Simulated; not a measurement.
# CuCa7O8, PBE: a self-consistent calculation at fixed positions

Program: an electronic-structure code (development build), plane waves with its own PAW datasets. The cell is a crystal's, with a point defect. It was generated, and needn't be a real material.

## Input

Lengths are in Å, energies in eV and positions fractional. Keys for the starting density, mixing and convergence are left out.

```yaml
crystal:
  lattice:
    - [0.0, 4.82454664, 4.82454664]
    - [4.82454664, 0.0, 4.82454664]
    - [4.82454664, 4.82454664, 0.0]
  atoms:
    - { symbol: Cu, position: [0.0, 0.0, 0.0], spin: 2.0 }
    - { symbol: Ca, position: [0.0, 0.0, 0.5] }
    - { symbol: Ca, position: [0.0, 0.5, 0.0] }
    - { symbol: Ca, position: [0.0, 0.5, 0.5] }
    - { symbol: Ca, position: [0.5, 0.0, 0.0] }
    - { symbol: Ca, position: [0.5, 0.0, 0.5] }
    - { symbol: Ca, position: [0.5, 0.5, 0.0] }
    - { symbol: Ca, position: [0.5, 0.5, 0.5] }
    - { symbol: O, position: [0.25, 0.25, 0.25] }
    - { symbol: O, position: [0.261431109, 0.261431109, 0.738568891] }
    - { symbol: O, position: [0.261431109, 0.738568891, 0.261431109] }
    - { symbol: O, position: [0.261431109, 0.738568891, 0.738568891] }
    - { symbol: O, position: [0.738568891, 0.261431109, 0.261431109] }
    - { symbol: O, position: [0.738568891, 0.261431109, 0.738568891] }
    - { symbol: O, position: [0.738568891, 0.738568891, 0.261431109] }
    - { symbol: O, position: [0.75, 0.75, 0.75] }
kpoints:
  mp_grid: { grid: [3, 3, 3], shift: [0.0, 0.0, 0.0] }
magnetization:
  spin_polarized: true
scf:
  occupations: { method: fermi_dirac }
hamiltonian:
  pseudopotentials: { kind: paw }
  xc: pbe
basis:
  ecutwfc: 420
total_charge: 1
```

## Result

- Free energy: -23911.2227 eV per cell, -1494.4514 eV per atom (its zero depends on the PAW datasets)
- Energy extrapolated to zero smearing: -23911.1106 eV per cell
- Valence electrons: 136
- k-points at the start of the run: 4
- Spin: collinear
- Total spin moment of the cell: about 1.6 μB

Electrons near each atom are the smooth valence density's integral over a sphere (radii in Å: Cu 1.40, Ca 1.40, O 0.95). The spheres may overlap, only waves up to 11 Å⁻¹ are summed, and the values aren't ionic charges. The spin moments are the program's own, from other spheres that don't overlap.

| Atom | Electrons | Spin moment, μB |
|---|---|---|
| Cu 1 | 17.80 | 0.51 |
| Ca 2 | 8.59 | 0.00 |
| Ca 3 | 8.59 | 0.00 |
| Ca 4 | 8.59 | 0.00 |
| Ca 5 | 8.59 | 0.00 |
| Ca 6 | 8.59 | 0.00 |
| Ca 7 | 8.59 | 0.00 |
| Ca 8 | 8.77 | 0.02 |
| O 9 | 5.62 | 0.02 |
| O 10 | 5.58 | 0.18 |
| O 11 | 5.58 | 0.18 |
| O 12 | 5.58 | 0.18 |
| O 13 | 5.58 | 0.18 |
| O 14 | 5.58 | 0.18 |
| O 15 | 5.58 | 0.18 |
| O 16 | 5.62 | 0.02 |

Long-wave Fourier components of the smooth valence density, as its integral over the cell times exp(-iG·r), in electrons:

| h k l | d, Å | Re | Im |
|---|---|---|---|
| 0 0 1 | 5.571 | 6.71 | 0.00 |
| 0 1 0 | 5.571 | 6.71 | 0.00 |
| 1 0 0 | 5.571 | 6.71 | 0.00 |
| 1 1 1 | 5.571 | 6.71 | 0.00 |
| 0 1 1 | 4.824 | 9.17 | 0.00 |
| 1 0 1 | 4.824 | 9.17 | 0.00 |
| 1 1 0 | 4.824 | 9.17 | 0.00 |
| 0 1 -1 | 3.412 | 9.20 | 0.00 |
| 1 0 -1 | 3.412 | 9.20 | 0.00 |
| 1 1 2 | 3.412 | 9.20 | 0.00 |
| 1 -1 0 | 3.412 | 9.20 | 0.00 |
| 1 2 1 | 3.412 | 9.20 | 0.00 |
| 2 1 1 | 3.412 | 9.20 | 0.00 |
| 0 1 2 | 2.909 | 9.36 | 0.00 |

This state isn't known to be the ground state.
